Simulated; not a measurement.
# TiSe3Eu, PBE: a self-consistent calculation at fixed positions

Program: an electronic-structure code (development build), plane waves with its own PAW datasets. The cell is a known structure type with other elements put in, then strained and with its atoms displaced. It was generated, and needn't be a real material.

## Input

Lengths are in Å, energies in eV and positions fractional. Keys for the starting density, mixing and convergence are left out.

```yaml
crystal:
  lattice:
    - [4.713928, -0.016878, -0.014595]
    - [-0.016878, 4.735008, 0.021117]
    - [-0.014595, 0.021117, 4.707075]
  atoms:
    - { symbol: Ti, position: [0.470427, 0.482017, 0.488128], spin: 1, spin_axis: [-0.0031, 0.00449, 0.99999] }
    - { symbol: Se, position: [0.475205, 0.513483, 0.983714] }
    - { symbol: Se, position: [0.022546, 0.53071, 0.506751] }
    - { symbol: Se, position: [0.469396, 0.008626, 0.481505] }
    - { symbol: Eu, position: [0.01679, 0.006909, 0.985283], spin: -7, spin_axis: [-0.0031, 0.00449, 0.99999] }
kpoints:
  mp_grid: { grid: [4, 4, 4], shift: [0.5, 0.5, 0.0] }
magnetization:
  noncollinear: true
  spin_orbit: false
scf:
  occupations: { method: fermi_dirac }
hamiltonian:
  pseudopotentials: { kind: paw }
  xc: pbe
basis:
  ecutwfc: 420
```

## Result

- Free energy: -27678.1419 eV per cell, -5535.6284 eV per atom (its zero depends on the PAW datasets)
- Energy extrapolated to zero smearing: -27678.0941 eV per cell
- Valence electrons: 77
- k-points at the start of the run: 32
- Spin: spinor wavefunctions
- Total spin moment of the cell: about (0.0, 0.0, -6.8) μB

Electrons near each atom are the smooth valence density's integral over a sphere (radii in Å: Ti 1.40, Se 1.40, Eu 1.40). The spheres may overlap, only waves up to 11 Å⁻¹ are summed, and the values aren't ionic charges. The spin moments are the program's own, under a smooth weight round each atom that overlaps its neighbours', so an atom can show some of a neighbour's spin and they needn't add up to the total.

| Atom | Electrons | Spin moment (x, y, z), μB |
|---|---|---|
| Ti 1 | 11.79 | 0.00, 0.00, -0.04 |
| Se 2 | 15.32 | 0.00, 0.00, 0.02 |
| Se 3 | 15.41 | 0.00, 0.00, 0.02 |
| Se 4 | 15.34 | 0.00, 0.00, 0.02 |
| Eu 5 | 14.73 | 0.02, -0.03, -6.41 |

Long-wave Fourier components of the smooth valence density, as its integral over the cell times exp(-iG·r), in electrons:

| h k l | d, Å | Re | Im |
|---|---|---|---|
| 0 1 0 | 4.735 | -9.76 | 1.34 |
| 1 0 0 | 4.714 | -9.71 | -9.77 |
| 0 0 1 | 4.707 | -10.1 | 0.88 |
| 0 1 1 | 3.353 | 6.37 | -1.61 |
| 1 -1 0 | 3.353 | 6.82 | -0.79 |
| 1 0 -1 | 3.341 | 6.59 | 0.22 |
| 1 1 0 | 3.329 | 7.03 | 3.85 |
| 0 1 -1 | 3.323 | 6.90 | 1.31 |
| 1 0 1 | 3.321 | 6.52 | 4.60 |
| 1 -1 -1 | 2.744 | 32.7 | 2.30 |
| 1 1 1 | 2.720 | 32.1 | -2.47 |
| 1 -1 1 | 2.717 | 31.6 | 6.39 |
| 1 1 -1 | 2.715 | 32.2 | -6.75 |
| 0 2 0 | 2.367 | 39.8 | -5.33 |

This state isn't known to be the ground state.
